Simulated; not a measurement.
# As2K6, PBE0: a self-consistent calculation at fixed positions

Program: an electronic-structure code (development build), plane waves with its own PAW datasets. The cell is a known structure type with other elements put in, at an estimated volume. It was generated, and needn't be a real material.

## Input

Lengths are in Å, energies in eV and positions fractional. Keys for the starting density, mixing and convergence are left out.

```yaml
crystal:
  lattice:
    - [5.595404, 0.0, 0.0]
    - [-2.797702, 4.845765, 0.0]
    - [0.0, 0.0, 9.775311]
  atoms:
    - { symbol: As, position: [0.3333, 0.6667, 0.25] }
    - { symbol: As, position: [0.6666, 0.3333, 0.75] }
    - { symbol: K, position: [0.0, 0.0, 0.25] }
    - { symbol: K, position: [0.0, 0.0, 0.75] }
    - { symbol: K, position: [0.3333, 0.6667, 0.5833] }
    - { symbol: K, position: [0.6666, 0.3333, 0.0833] }
    - { symbol: K, position: [0.3333, 0.6667, 0.9167] }
    - { symbol: K, position: [0.6667, 0.3334, 0.4167] }
kpoints:
  mp_grid: { grid: [3, 3, 1], shift: [0, 0, 0] }
magnetization:
  spin_polarized: false
scf:
  occupations: { method: fermi_dirac }
hamiltonian:
  pseudopotentials: { kind: paw }
  xc: pbe0
basis:
  ecutwfc: 420
```

## Result

The hybrid ran on the mesh above. Its free energy and density were then corrected to a 4×4×2 mesh, by adding the change that a PBE run showed between the two meshes.

- Free energy: -18950.4403 eV per cell, -2368.8050 eV per atom (its zero depends on the PAW datasets)
- Valence electrons: 84
- k-points at the start of the run: 5
- Spin: not polarised

Electrons near each atom are the smooth valence density's integral over a sphere (radii in Å: As 1.40, K 1.40). The spheres may overlap, only waves up to 11 Å⁻¹ are summed, and the values aren't ionic charges.

| Atom | Electrons |
|---|---|
| As 1 | 13.97 |
| As 2 | 13.97 |
| K 3 | 7.89 |
| K 4 | 7.89 |
| K 5 | 7.87 |
| K 6 | 7.87 |
| K 7 | 7.87 |
| K 8 | 7.87 |

Long-wave Fourier components of the smooth valence density, as its integral over the cell times exp(-iG·r), in electrons:

| h k l | d, Å | Re | Im |
|---|---|---|---|
| 0 0 2 | 4.888 | -26.4 | 0.00 |
| 0 1 0 | 4.846 | -13.2 | 0.00 |
| 1 0 0 | 4.846 | -13.2 | -0.01 |
| 1 -1 0 | 4.846 | -13.2 | -0.01 |
| 0 1 1 | 4.342 | 10.4 | 0.00 |
| 0 1 -1 | 4.342 | -10.4 | 0.00 |
| 1 0 1 | 4.342 | -10.4 | -0.01 |
| 1 0 -1 | 4.342 | 10.4 | 0.00 |
| 1 -1 1 | 4.342 | 10.4 | 0.00 |
| 1 -1 -1 | 4.342 | -10.4 | 0.00 |
| 0 1 2 | 3.441 | -6.03 | 0.00 |
| 0 1 -2 | 3.441 | -6.03 | 0.00 |
| 1 0 2 | 3.441 | -6.03 | 0.01 |
| 1 0 -2 | 3.441 | -6.03 | 0.00 |

This state isn't known to be the ground state.
